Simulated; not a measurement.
# In4Eu2Pt5Yb, r2SCAN: a self-consistent calculation at fixed positions

Program: an electronic-structure code (development build), plane waves with its own PAW datasets. The cell is a stack of two films. It was generated, and needn't be a real material.

## Input

Lengths are in Å, energies in eV and positions fractional. Keys for the starting density, mixing and convergence are left out.

```yaml
crystal:
  lattice:
    - [5.08957, 0.013378, 0.01554]
    - [-2.556368, -4.562799, -0.06592]
    - [0.038237, 0.165212, 12.790355]
  atoms:
    - { symbol: In, position: [0.354583, 0.781216, 0.365304] }
    - { symbol: In, position: [0.036349, 0.10846, 0.067189] }
    - { symbol: In, position: [0.332059, 0.780041, 0.129159] }
    - { symbol: In, position: [0.015593, 0.101072, 0.401923] }
    - { symbol: Eu, position: [0.702426, 0.488284, 0.232019] }
    - { symbol: Eu, position: [0.702775, 0.487937, 0.526665] }
    - { symbol: Pt, position: [0.106325, 0.738049, 0.691308] }
    - { symbol: Pt, position: [0.566455, 0.695089, 0.691456] }
    - { symbol: Pt, position: [0.689705, 0.315817, 0.715677] }
    - { symbol: Pt, position: [0.780465, 0.576491, 0.876374] }
    - { symbol: Pt, position: [0.475285, 0.870162, 0.878628] }
    - { symbol: Yb, position: [0.10536, 0.184066, 0.864493] }
kpoints:
  mp_grid: { grid: [4, 4, 2], shift: [0.5, 0.0, 0.5] }
magnetization:
  spin_polarized: false
scf:
  occupations: { method: gaussian, width: 0.0703 }
  lower_state_search: standard
hamiltonian:
  pseudopotentials: { kind: paw }
  xc: r2scan
basis:
  ecutwfc: 500
```

## Result

- Free energy: -116482.4108 eV per cell, -9706.8676 eV per atom (its zero depends on the PAW datasets)
- Energy extrapolated to zero smearing: -116482.3887 eV per cell
- Valence electrons: 200
- k-points at the start of the run: 16
- Spin: not polarised

Electrons near each atom are the smooth valence density's integral over a sphere (radii in Å: In 1.40, Eu 1.40, Pt 1.40, Yb 1.40). The spheres may overlap, only waves up to 11 Å⁻¹ are summed, and the values aren't ionic charges.

| Atom | Electrons |
|---|---|
| In 1 | 11.48 |
| In 2 | 11.48 |
| In 3 | 11.47 |
| In 4 | 11.46 |
| Eu 5 | 14.71 |
| Eu 6 | 14.94 |
| Pt 7 | 17.46 |
| Pt 8 | 17.36 |
| Pt 9 | 17.69 |
| Pt 10 | 17.16 |
| Pt 11 | 16.98 |
| Yb 12 | 22.16 |

Long-wave Fourier components of the smooth valence density, as its integral over the cell times exp(-iG·r), in electrons:

| h k l | d, Å | Re | Im |
|---|---|---|---|
| 0 0 1 | 12.787 | 11.5 | 47.3 |
| 0 0 2 | 6.394 | -31.1 | 19.3 |
| 0 1 0 | 4.555 | -12.3 | 19.2 |
| 1 -1 0 | 4.453 | 5.24 | -13.3 |
| 1 0 0 | 4.434 | -1.61 | 14.1 |
| 0 1 -1 | 4.326 | 21.3 | 0.62 |
| 0 0 3 | 4.262 | -10.2 | -4.59 |
| 0 1 1 | 4.256 | 14.3 | -13.7 |
| 1 -1 1 | 4.228 | 12.8 | 15.7 |
| 1 0 -1 | 4.198 | 20.6 | -12.1 |
| 1 -1 -1 | 4.182 | -0.20 | 13.1 |
| 1 0 1 | 4.179 | -4.28 | -14.8 |
| 0 1 -2 | 3.756 | 1.41 | -30.6 |
| 1 -1 2 | 3.685 | -2.09 | 24.6 |

This state isn't known to be the ground state.
